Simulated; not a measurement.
# Au2Sm2, PBE: a self-consistent calculation at fixed positions

Program: an electronic-structure code (development build), plane waves with its own PAW datasets. The cell matches entry 1510300 of the Crystallography Open Database, at 0.974 times its volume per atom.

## Input

Lengths are in Å, energies in eV and positions fractional. Keys for the starting density, mixing and convergence are left out.

```yaml
crystal:
  lattice:
    - [3.58982131, 3.58982131, 0.0]
    - [0.0, 3.58982131, 3.58982131]
    - [3.58982131, 0.0, 3.58982131]
  atoms:
    - { symbol: Au, position: [0.0, 0.0, 0.0] }
    - { symbol: Au, position: [0.5, 0.5, 0.5] }
    - { symbol: Sm, position: [0.25, 0.25, 0.25] }
    - { symbol: Sm, position: [0.75, 0.75, 0.75] }
kpoints:
  mp_grid: { grid: [4, 4, 4], shift: [0.0, 0.0, 0.0] }
magnetization:
  spin_polarized: true
scf:
  occupations: { method: fermi_dirac }
hamiltonian:
  pseudopotentials: { kind: paw }
  xc: pbe
basis:
  ecutwfc: 420
```

## Result

- Free energy: -42790.8748 eV per cell, -10697.7187 eV per atom (its zero depends on the PAW datasets)
- Energy extrapolated to zero smearing: -42790.6402 eV per cell
- Valence electrons: 70
- k-points at the start of the run: 8
- Spin: collinear
- Total spin moment of the cell: about 11.6 μB

Electrons near each atom are the smooth valence density's integral over a sphere (radii in Å: Au 1.40, Sm 1.40). The spheres may overlap, only waves up to 11 Å⁻¹ are summed, and the values aren't ionic charges. The spin moments are the program's own, from other spheres that don't overlap.

| Atom | Electrons | Spin moment, μB |
|---|---|---|
| Au 1 | 17.92 | 0.01 |
| Au 2 | 17.92 | 0.01 |
| Sm 3 | 13.81 | 5.60 |
| Sm 4 | 13.81 | 5.60 |

Long-wave Fourier components of the smooth valence density, as its integral over the cell times exp(-iG·r), in electrons:

| h k l | d, Å | Re | Im |
|---|---|---|---|
| 0 1 1 | 3.590 | 6.61 | 0.00 |
| 1 0 1 | 3.590 | 6.61 | 0.00 |
| 1 1 0 | 3.590 | 6.61 | 0.00 |
| 0 1 -1 | 2.538 | 34.3 | 0.00 |
| 1 0 -1 | 2.538 | 34.3 | 0.00 |
| 1 1 2 | 2.538 | 34.3 | 0.00 |
| 1 2 1 | 2.538 | 34.3 | 0.00 |
| 1 -1 0 | 2.538 | 34.3 | 0.00 |
| 2 1 1 | 2.538 | 34.3 | 0.00 |
| 0 0 2 | 2.073 | 3.66 | 0.00 |
| 0 2 0 | 2.073 | 3.66 | 0.00 |
| 2 0 0 | 2.073 | 3.66 | 0.00 |
| 2 2 2 | 2.073 | 3.66 | 0.00 |
| 0 2 2 | 1.795 | 19.8 | 0.00 |

This state isn't known to be the ground state. An open f shell has many self-consistent states, and a run often ends in a higher one.
